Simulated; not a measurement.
# Co2Ca2S2O2, r2SCAN: a self-consistent calculation at fixed positions

Program: an electronic-structure code (development build), plane waves with its own PAW datasets. The cell is a known structure type with other elements put in, at an estimated volume. It was generated, and needn't be a real material.

## Input

Lengths are in Å, energies in eV and positions fractional. Keys for the starting density, mixing and convergence are left out.

```yaml
crystal:
  lattice:
    - [1.87890663, 3.25436075, 0.0]
    - [-1.87890663, 3.25436075, 0.0]
    - [0.0, 0.0, 11.3668858]
  atoms:
    - { symbol: Co, position: [0.0, 0.0, 0.44016] }
    - { symbol: Co, position: [0.0, 0.0, 0.94016] }
    - { symbol: Ca, position: [0.33333, 0.33334, 0.70707] }
    - { symbol: Ca, position: [0.66667, 0.66666, 0.20707] }
    - { symbol: S, position: [0.66667, 0.66666, 0.52821] }
    - { symbol: S, position: [0.33333, 0.33334, 0.02821] }
    - { symbol: O, position: [0.0, 0.0, 0.2756] }
    - { symbol: O, position: [0.0, 0.0, 0.7756] }
kpoints:
  mp_grid: { grid: [6, 6, 2], shift: [0.0, 0.0, 0.5] }
magnetization:
  spin_polarized: false
scf:
  occupations: { method: cold, width: 0.0248 }
  lower_state_search: "off"
hamiltonian:
  pseudopotentials: { kind: paw }
  xc: r2scan
basis:
  ecutwfc: 500
```

## Result

- Free energy: -16861.5376 eV per cell, -2107.6922 eV per atom (its zero depends on the PAW datasets)
- Energy extrapolated to zero smearing: -16861.5375 eV per cell
- Valence electrons: 78
- k-points at the start of the run: 7
- Spin: not polarised

Electrons near each atom are the smooth valence density's integral over a sphere (radii in Å: Co 1.39, Ca 1.40, S 1.32, O 0.95). The spheres may overlap, only waves up to 11 Å⁻¹ are summed, and the values aren't ionic charges.

| Atom | Electrons |
|---|---|
| Co 1 | 16.67 |
| Co 2 | 16.67 |
| Ca 3 | 8.53 |
| Ca 4 | 8.53 |
| S 5 | 5.36 |
| S 6 | 5.36 |
| O 7 | 5.69 |
| O 8 | 5.69 |

Long-wave Fourier components of the smooth valence density, as its integral over the cell times exp(-iG·r), in electrons:

| h k l | d, Å | Re | Im |
|---|---|---|---|
| 0 0 2 | 5.683 | 6.87 | 12.9 |
| 0 1 0 | 3.254 | 26.7 | 0.00 |
| 1 1 0 | 3.254 | 26.7 | 0.00 |
| 1 0 0 | 3.254 | 26.7 | 0.00 |
| 0 1 1 | 3.129 | 8.84 | -2.10 |
| 0 1 -1 | 3.129 | -8.84 | -2.10 |
| 1 0 1 | 3.129 | 8.84 | -2.10 |
| 1 0 -1 | 3.129 | -8.84 | -2.10 |
| 1 1 1 | 3.129 | -8.84 | 2.10 |
| 1 1 -1 | 3.129 | 8.84 | 2.10 |
| 0 0 4 | 2.842 | 17.5 | 25.6 |
| 0 1 2 | 2.824 | 11.9 | 22.8 |
| 0 1 -2 | 2.824 | 11.9 | -22.8 |
| 1 0 2 | 2.824 | 11.9 | 22.8 |

This state isn't known to be the ground state.
